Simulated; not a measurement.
# Mg8Pd8, PBE: a self-consistent calculation at fixed positions

Program: an electronic-structure code (development build), plane waves with its own PAW datasets. The cell is disordered. It was generated, and needn't be a real material.

## Input

Lengths are in Å, energies in eV and positions fractional. Keys for the starting density, mixing and convergence are left out.

```yaml
crystal:
  lattice:
    - [5.346172, 0.267536, 0.090951]
    - [1.784315, 7.889104, -1.162508]
    - [-0.270758, 0.51313, 6.528936]
  atoms:
    - { symbol: Mg, position: [0.072852, 0.082968, 0.467066] }
    - { symbol: Mg, position: [0.687398, 0.13913, 0.131587] }
    - { symbol: Mg, position: [0.189935, 0.061068, 0.085904] }
    - { symbol: Mg, position: [0.666273, 0.829156, 0.031864] }
    - { symbol: Mg, position: [0.686318, 0.523871, 0.554618] }
    - { symbol: Mg, position: [0.425908, 0.011288, 0.745035] }
    - { symbol: Mg, position: [0.388992, 0.326238, 0.874001] }
    - { symbol: Mg, position: [0.379983, 0.453475, 0.253781] }
    - { symbol: Pd, position: [0.582432, 0.227417, 0.514377] }
    - { symbol: Pd, position: [0.344779, 0.715021, 0.80367] }
    - { symbol: Pd, position: [0.662039, 0.902655, 0.412287] }
    - { symbol: Pd, position: [0.925837, 0.956492, 0.782335] }
    - { symbol: Pd, position: [0.981581, 0.571401, 0.860204] }
    - { symbol: Pd, position: [0.944846, 0.363645, 0.237308] }
    - { symbol: Pd, position: [0.889711, 0.277424, 0.850898] }
    - { symbol: Pd, position: [0.125094, 0.783259, 0.225435] }
kpoints:
  mp_grid: { grid: [4, 3, 3], shift: [0.5, 0.5, 0.5] }
magnetization:
  spin_polarized: false
scf:
  occupations: { method: fermi_dirac }
  lower_state_search: "off"
hamiltonian:
  pseudopotentials: { kind: paw }
  xc: pbe
basis:
  ecutwfc: 420
```

## Result

- Free energy: -71174.6351 eV per cell, -4448.4147 eV per atom (its zero depends on the PAW datasets)
- Energy extrapolated to zero smearing: -71174.5479 eV per cell
- Valence electrons: 224
- k-points at the start of the run: 18
- Spin: not polarised

Electrons near each atom are the smooth valence density's integral over a sphere (radii in Å: Mg 1.40, Pd 1.40). The spheres may overlap, only waves up to 11 Å⁻¹ are summed, and the values aren't ionic charges.

| Atom | Electrons |
|---|---|
| Mg 1 | 9.21 |
| Mg 2 | 9.43 |
| Mg 3 | 9.39 |
| Mg 4 | 9.39 |
| Mg 5 | 9.13 |
| Mg 6 | 9.45 |
| Mg 7 | 9.29 |
| Mg 8 | 9.11 |
| Pd 9 | 17.46 |
| Pd 10 | 17.33 |
| Pd 11 | 17.33 |
| Pd 12 | 17.46 |
| Pd 13 | 17.34 |
| Pd 14 | 17.35 |
| Pd 15 | 17.51 |
| Pd 16 | 17.21 |

Long-wave Fourier components of the smooth valence density, as its integral over the cell times exp(-iG·r), in electrons:

| h k l | d, Å | Re | Im |
|---|---|---|---|
| 0 1 0 | 7.861 | 17.2 | -8.86 |
| 0 0 1 | 6.536 | 13.7 | 12.2 |
| 0 1 -1 | 5.215 | -4.67 | 8.48 |
| 1 0 0 | 5.164 | 15.6 | 17.2 |
| 1 1 0 | 4.956 | 14.3 | 6.58 |
| 0 1 1 | 4.856 | -13.7 | 7.48 |
| 1 0 -1 | 4.053 | 26.3 | -13.2 |
| 1 0 1 | 4.051 | 23.2 | -18.5 |
| 1 1 -1 | 4.040 | -8.20 | -9.37 |
| 0 2 0 | 3.931 | -7.00 | 17.6 |
| 1 -1 0 | 3.873 | -23.8 | 5.90 |
| 1 1 1 | 3.864 | 1.44 | -0.31 |
| 1 2 0 | 3.620 | -5.72 | 4.54 |
| 0 2 -1 | 3.482 | -32.2 | -5.03 |

This state isn't known to be the ground state.
